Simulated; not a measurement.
# K2Cu4Se8Ta2, a composed functional: a self-consistent calculation at fixed positions

Program: an electronic-structure code (development build), plane waves with its own PAW datasets. The cell is strained, with displaced atoms. It was generated, and needn't be a real material.

## Input

Lengths are in Å, energies in eV and positions fractional. Keys for the starting density, mixing and convergence are left out.

```yaml
crystal:
  lattice:
    - [-7.260164, 0.057006, -0.137848]
    - [0.10183, -0.029576, 5.636668]
    - [-0.01913, 9.482318, 2.76914]
  atoms:
    - { symbol: K, position: [0.745764, 0.447299, 0.623103] }
    - { symbol: K, position: [0.242823, 0.064526, 0.373702] }
    - { symbol: Cu, position: [0.993783, 0.517767, 0.002388] }
    - { symbol: Cu, position: [0.504468, 0.535259, 0.005561] }
    - { symbol: Se, position: [0.757314, 0.024205, 0.419891] }
    - { symbol: Se, position: [0.251077, 0.461867, 0.578006] }
    - { symbol: Ta, position: [0.754957, 0.370953, 0.210643] }
    - { symbol: Ta, position: [0.23938, 0.604469, 0.792832] }
    - { symbol: Se, position: [0.003115, 0.852229, 0.774228] }
    - { symbol: Se, position: [0.002029, 0.611962, 0.217775] }
    - { symbol: Se, position: [0.513095, 0.839484, 0.776512] }
    - { symbol: Se, position: [0.490822, 0.660385, 0.22108] }
    - { symbol: Cu, position: [0.750439, 0.896399, 0.214901] }
    - { symbol: Cu, position: [0.25786, 0.125917, 0.786397] }
    - { symbol: Se, position: [0.754362, 0.24755, 0.018316] }
    - { symbol: Se, position: [0.256242, 0.264776, 0.974983] }
kpoints:
  mp_grid: { grid: [3, 4, 2], shift: [0.0, 0.5, 0.0] }
magnetization:
  spin_polarized: false
scf:
  occupations: { method: cold, width: 0.0789 }
  lower_state_search: "off"
hamiltonian:
  pseudopotentials: { kind: paw }
  xc: { exchange: slater, correlation: pbe }
basis:
  ecutwfc: 420
```

## Result

- Free energy: -91011.0430 eV per cell, -5688.1902 eV per atom (its zero depends on the PAW datasets)
- Energy extrapolated to zero smearing: -91011.0430 eV per cell
- Valence electrons: 248
- k-points at the start of the run: 12
- Spin: not polarised

Electrons near each atom are the smooth valence density's integral over a sphere (radii in Å: K 1.40, Cu 1.40, Se 1.40, Ta 1.40). The spheres may overlap, only waves up to 11 Å⁻¹ are summed, and the values aren't ionic charges.

| Atom | Electrons |
|---|---|
| K 1 | 7.80 |
| K 2 | 7.81 |
| Cu 3 | 19.00 |
| Cu 4 | 18.78 |
| Se 5 | 15.12 |
| Se 6 | 15.07 |
| Ta 7 | 11.88 |
| Ta 8 | 11.87 |
| Se 9 | 15.32 |
| Se 10 | 15.37 |
| Se 11 | 15.19 |
| Se 12 | 15.11 |
| Cu 13 | 18.99 |
| Cu 14 | 18.93 |
| Se 15 | 15.52 |
| Se 16 | 15.46 |

Long-wave Fourier components of the smooth valence density, as its integral over the cell times exp(-iG·r), in electrons:

| h k l | d, Å | Re | Im |
|---|---|---|---|
| 0 0 1 | 9.496 | 53.4 | -0.50 |
| 1 0 0 | 7.256 | 0.84 | 1.10 |
| 1 0 1 | 5.808 | 59.2 | -0.05 |
| 1 0 -1 | 5.724 | -60.2 | 1.81 |
| 0 1 0 | 5.416 | -26.7 | 8.24 |
| 0 1 1 | 5.386 | -26.5 | 2.55 |
| 0 0 2 | 4.748 | -23.2 | -1.45 |
| 1 -1 0 | 4.425 | 8.76 | 21.7 |
| 1 -1 -1 | 4.391 | -16.6 | -20.2 |
| 1 1 1 | 4.262 | 5.13 | -19.3 |
| 1 1 0 | 4.260 | -13.7 | 13.1 |
| 0 1 -1 | 4.229 | -40.2 | -14.6 |
| 0 1 2 | 4.188 | -37.6 | -13.6 |
| 1 0 2 | 4.000 | 20.0 | 1.48 |

This state isn't known to be the ground state.
